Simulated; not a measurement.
# Zr7O16, r2SCAN: a self-consistent calculation at fixed positions

Program: an electronic-structure code (development build), plane waves with its own PAW datasets. The cell is a crystal's, with a point defect. It was generated, and needn't be a real material.

## Input

Lengths are in Å, energies in eV and positions fractional. Keys for the starting density, mixing and convergence are left out.

```yaml
crystal:
  lattice:
    - [0.0, 5.1596623, 5.1596623]
    - [5.1596623, 0.0, 5.1596623]
    - [5.1596623, 5.1596623, 0.0]
  atoms:
    - { symbol: Zr, position: [0.0, 0.0, 0.5] }
    - { symbol: Zr, position: [0.0, 0.5, 0.0] }
    - { symbol: Zr, position: [0.0, 0.5, 0.5] }
    - { symbol: Zr, position: [0.5, 0.0, 0.0] }
    - { symbol: Zr, position: [0.5, 0.0, 0.5] }
    - { symbol: Zr, position: [0.5, 0.5, 0.0] }
    - { symbol: Zr, position: [0.5, 0.5, 0.5] }
    - { symbol: O, position: [0.128984925, 0.128984925, 0.128984925], spin: 0.25 }
    - { symbol: O, position: [0.128984925, 0.128984925, 0.613045225], spin: 0.25 }
    - { symbol: O, position: [0.128984925, 0.613045225, 0.128984925], spin: 0.25 }
    - { symbol: O, position: [0.125, 0.625, 0.625] }
    - { symbol: O, position: [0.613045225, 0.128984925, 0.128984925], spin: 0.25 }
    - { symbol: O, position: [0.625, 0.125, 0.625] }
    - { symbol: O, position: [0.625, 0.625, 0.125] }
    - { symbol: O, position: [0.625, 0.625, 0.625] }
    - { symbol: O, position: [0.375, 0.375, 0.375] }
    - { symbol: O, position: [0.375, 0.375, 0.875] }
    - { symbol: O, position: [0.375, 0.875, 0.375] }
    - { symbol: O, position: [0.386954775, 0.871015075, 0.871015075], spin: 0.25 }
    - { symbol: O, position: [0.875, 0.375, 0.375] }
    - { symbol: O, position: [0.871015075, 0.386954775, 0.871015075], spin: 0.25 }
    - { symbol: O, position: [0.871015075, 0.871015075, 0.386954775], spin: 0.25 }
    - { symbol: O, position: [0.871015075, 0.871015075, 0.871015075], spin: 0.25 }
kpoints:
  mp_grid: { grid: [3, 3, 3], shift: [0.0, 0.0, 0.0] }
magnetization:
  spin_polarized: true
scf:
  occupations: { method: fermi_dirac }
hamiltonian:
  pseudopotentials: { kind: paw }
  xc: r2scan
basis:
  ecutwfc: 500
total_charge: -2
```

## Result

- Free energy: -38472.5369 eV per cell, -1672.7190 eV per atom (its zero depends on the PAW datasets)
- Energy extrapolated to zero smearing: -38472.4303 eV per cell
- Valence electrons: 182
- k-points at the start of the run: 4
- Spin: collinear
- Total spin moment of the cell: about 1.9 μB

Electrons near each atom are the smooth valence density's integral over a sphere (radii in Å: Zr 1.40, O 0.95). The spheres may overlap, only waves up to 11 Å⁻¹ are summed, and the values aren't ionic charges. The spin moments are the program's own, from other spheres that don't overlap.

| Atom | Electrons | Spin moment, μB |
|---|---|---|
| Zr 1 | 10.09 | -0.02 |
| Zr 2 | 10.09 | -0.02 |
| Zr 3 | 10.09 | -0.02 |
| Zr 4 | 10.09 | -0.02 |
| Zr 5 | 10.09 | -0.02 |
| Zr 6 | 10.09 | -0.02 |
| Zr 7 | 10.07 | 0.00 |
| O 8 | 5.71 | 0.22 |
| O 9 | 5.71 | 0.22 |
| O 10 | 5.71 | 0.22 |
| O 11 | 5.82 | 0.03 |
| O 12 | 5.71 | 0.22 |
| O 13 | 5.82 | 0.03 |
| O 14 | 5.82 | 0.03 |
| O 15 | 5.82 | 0.03 |
| O 16 | 5.82 | 0.03 |
| O 17 | 5.82 | 0.03 |
| O 18 | 5.82 | 0.03 |
| O 19 | 5.71 | 0.22 |
| O 20 | 5.82 | 0.03 |
| O 21 | 5.71 | 0.22 |
| O 22 | 5.71 | 0.22 |
| O 23 | 5.71 | 0.22 |

Long-wave Fourier components of the smooth valence density, as its integral over the cell times exp(-iG·r), in electrons:

| h k l | d, Å | Re | Im |
|---|---|---|---|
| 0 0 1 | 5.958 | -10.5 | 0.00 |
| 0 1 0 | 5.958 | -10.5 | 0.00 |
| 1 0 0 | 5.958 | -10.5 | 0.00 |
| 1 1 1 | 5.958 | -10.5 | 0.00 |
| 0 1 1 | 5.160 | -11.0 | 0.00 |
| 1 0 1 | 5.160 | -11.0 | 0.00 |
| 1 1 0 | 5.160 | -11.0 | 0.00 |
| 1 2 1 | 3.648 | -6.80 | 0.00 |
| 2 1 1 | 3.648 | -6.80 | 0.00 |
| 0 1 -1 | 3.648 | -6.80 | 0.00 |
| 1 0 -1 | 3.648 | -6.80 | 0.00 |
| 1 1 2 | 3.648 | -6.80 | 0.00 |
| 1 -1 0 | 3.648 | -6.80 | 0.00 |
| 0 1 2 | 3.111 | -6.19 | 0.00 |

This state isn't known to be the ground state.
